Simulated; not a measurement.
# Fe2Ni7LaGa3, r2SCAN: a self-consistent calculation at fixed positions

Program: an electronic-structure code (development build), plane waves with its own PAW datasets. The cell is a stack of two films. It was generated, and needn't be a real material.

## Input

Lengths are in Å, energies in eV and positions fractional. Keys for the starting density, mixing and convergence are left out.

```yaml
crystal:
  lattice:
    - [3.795042, -0.016582, 0.025821]
    - [0.016582, -3.827855, -0.052139]
    - [0.085512, 0.172672, 13.116359]
  atoms:
    - { symbol: Fe, position: [0.342114, 0.448378, 0.06382] }
    - { symbol: Fe, position: [0.334663, 0.403388, 0.273733] }
    - { symbol: Ni, position: [0.901609, 0.400723, 0.174322] }
    - { symbol: Ni, position: [0.834441, 0.447591, 0.391875] }
    - { symbol: Ni, position: [0.375145, 0.841091, 0.182541] }
    - { symbol: Ni, position: [0.359916, 0.911117, 0.388489] }
    - { symbol: Ni, position: [0.876543, 0.866534, 0.048813] }
    - { symbol: Ni, position: [0.863338, 0.935162, 0.273182] }
    - { symbol: La, position: [0.767604, 0.892103, 0.784945] }
    - { symbol: Ni, position: [0.215489, 0.35069, 0.902047] }
    - { symbol: Ga, position: [0.773377, 0.350442, 0.568593] }
    - { symbol: Ga, position: [0.369832, 0.893932, 0.542284] }
    - { symbol: Ga, position: [0.268686, 0.365349, 0.669963] }
kpoints:
  mp_grid: { grid: [5, 5, 2], shift: [0.5, 0.5, 0.0] }
magnetization:
  spin_polarized: false
scf:
  occupations: { method: gaussian, width: 0.2153 }
  lower_state_search: "off"
hamiltonian:
  pseudopotentials: { kind: paw }
  xc: r2scan
basis:
  ecutwfc: 500
```

## Result

- Free energy: -67516.9458 eV per cell, -5193.6112 eV per atom (its zero depends on the PAW datasets)
- Energy extrapolated to zero smearing: -67516.6831 eV per cell
- Valence electrons: 208
- k-points at the start of the run: 26
- Spin: not polarised

Electrons near each atom are the smooth valence density's integral over a sphere (radii in Å: Fe 1.40, Ni 1.38, La 1.40, Ga 1.40). The spheres may overlap, only waves up to 11 Å⁻¹ are summed, and the values aren't ionic charges.

| Atom | Electrons |
|---|---|
| Fe 1 | 15.99 |
| Fe 2 | 16.44 |
| Ni 3 | 18.32 |
| Ni 4 | 17.69 |
| Ni 5 | 18.43 |
| Ni 6 | 18.06 |
| Ni 7 | 17.48 |
| Ni 8 | 18.19 |
| La 9 | 8.25 |
| Ni 10 | 17.49 |
| Ga 11 | 12.48 |
| Ga 12 | 12.61 |
| Ga 13 | 12.54 |

Long-wave Fourier components of the smooth valence density, as its integral over the cell times exp(-iG·r), in electrons:

| h k l | d, Å | Re | Im |
|---|---|---|---|
| 0 0 1 | 13.112 | 1.31 | -58.8 |
| 0 0 2 | 6.556 | -11.3 | -9.84 |
| 0 0 3 | 4.371 | 3.41 | 7.92 |
| 0 1 0 | 3.827 | -13.8 | -5.60 |
| 1 0 0 | 3.795 | 3.81 | -17.2 |
| 0 1 -1 | 3.700 | -26.5 | 6.56 |
| 1 0 1 | 3.658 | 22.3 | -12.6 |
| 0 1 1 | 3.647 | 9.99 | -2.81 |
| 1 0 -1 | 3.632 | 6.60 | -5.90 |
| 0 1 -2 | 3.344 | -5.94 | -3.59 |
| 1 0 2 | 3.304 | 0.24 | 2.07 |
| 0 0 4 | 3.278 | -15.5 | -5.41 |
| 0 1 2 | 3.267 | 1.49 | 7.27 |
| 1 0 -2 | 3.265 | -6.22 | -2.39 |

This state isn't known to be the ground state.
